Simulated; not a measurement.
# Ga2LaNi2, a composed functional: a self-consistent calculation at fixed positions

Program: an electronic-structure code (development build), plane waves with its own PAW datasets. The cell is a known structure type with other elements put in, then strained and with its atoms displaced. It was generated, and needn't be a real material.

## Input

Lengths are in Å, energies in eV and positions fractional. Keys for the starting density, mixing and convergence are left out.

```yaml
crystal:
  lattice:
    - [-0.00106, 4.305787, -0.011771]
    - [4.330306, -0.00106, 0.000915]
    - [2.163572, 2.165866, -4.972271]
  atoms:
    - { symbol: Ga, position: [0.316179, 0.406159, 0.256904] }
    - { symbol: Ga, position: [0.588607, 0.670773, 0.729584] }
    - { symbol: La, position: [0.023778, 0.043907, 0.948162] }
    - { symbol: Ni, position: [0.703147, 0.269023, 0.533774] }
    - { symbol: Ni, position: [0.186625, 0.82022, 0.5199] }
kpoints:
  mp_grid: { grid: [5, 5, 4], shift: [0.0, 0.5, 0.0] }
magnetization:
  spin_polarized: false
scf:
  occupations: { method: fermi_dirac, width: 0.0905 }
  lower_state_search: "off"
hamiltonian:
  pseudopotentials: { kind: paw }
  xc:
    exchange: { pbe: { weight: 1.0, kappa: 1.189, mu: 0.2382 } }
    correlation: { pbe: { weight: 1.0, beta: 0.0741 } }
basis:
  ecutwfc: 420
```

## Result

- Free energy: -25561.6191 eV per cell, -5112.3238 eV per atom (its zero depends on the PAW datasets)
- Energy extrapolated to zero smearing: -25561.5639 eV per cell
- Valence electrons: 73
- k-points at the start of the run: 51
- Spin: not polarised

Electrons near each atom are the smooth valence density's integral over a sphere (radii in Å: Ga 1.40, La 1.40, Ni 1.38). The spheres may overlap, only waves up to 11 Å⁻¹ are summed, and the values aren't ionic charges.

| Atom | Electrons |
|---|---|
| Ga 1 | 12.15 |
| Ga 2 | 12.37 |
| La 3 | 8.24 |
| Ni 4 | 17.66 |
| Ni 5 | 17.66 |

Long-wave Fourier components of the smooth valence density, as its integral over the cell times exp(-iG·r), in electrons:

| h k l | d, Å | Re | Im |
|---|---|---|---|
| 0 0 1 | 4.967 | -26.8 | 7.73 |
| 0 1 0 | 3.970 | -3.18 | 0.39 |
| 0 1 1 | 3.969 | -11.1 | 4.65 |
| 1 0 1 | 3.958 | -10.7 | -4.34 |
| 1 0 0 | 3.943 | -5.69 | -4.36 |
| 1 -1 0 | 3.054 | -1.98 | -5.81 |
| 1 1 1 | 3.053 | -4.97 | 4.27 |
| 1 0 2 | 2.632 | 18.3 | 6.37 |
| 0 1 -1 | 2.631 | 10.2 | -4.89 |
| 0 1 2 | 2.630 | 17.5 | -2.01 |
| 1 0 -1 | 2.618 | 15.6 | 1.94 |
| 1 -1 1 | 2.606 | 23.7 | 11.6 |
| 1 1 2 | 2.605 | 26.3 | -6.25 |
| 1 -1 -1 | 2.597 | 18.7 | 16.3 |

This state isn't known to be the ground state.
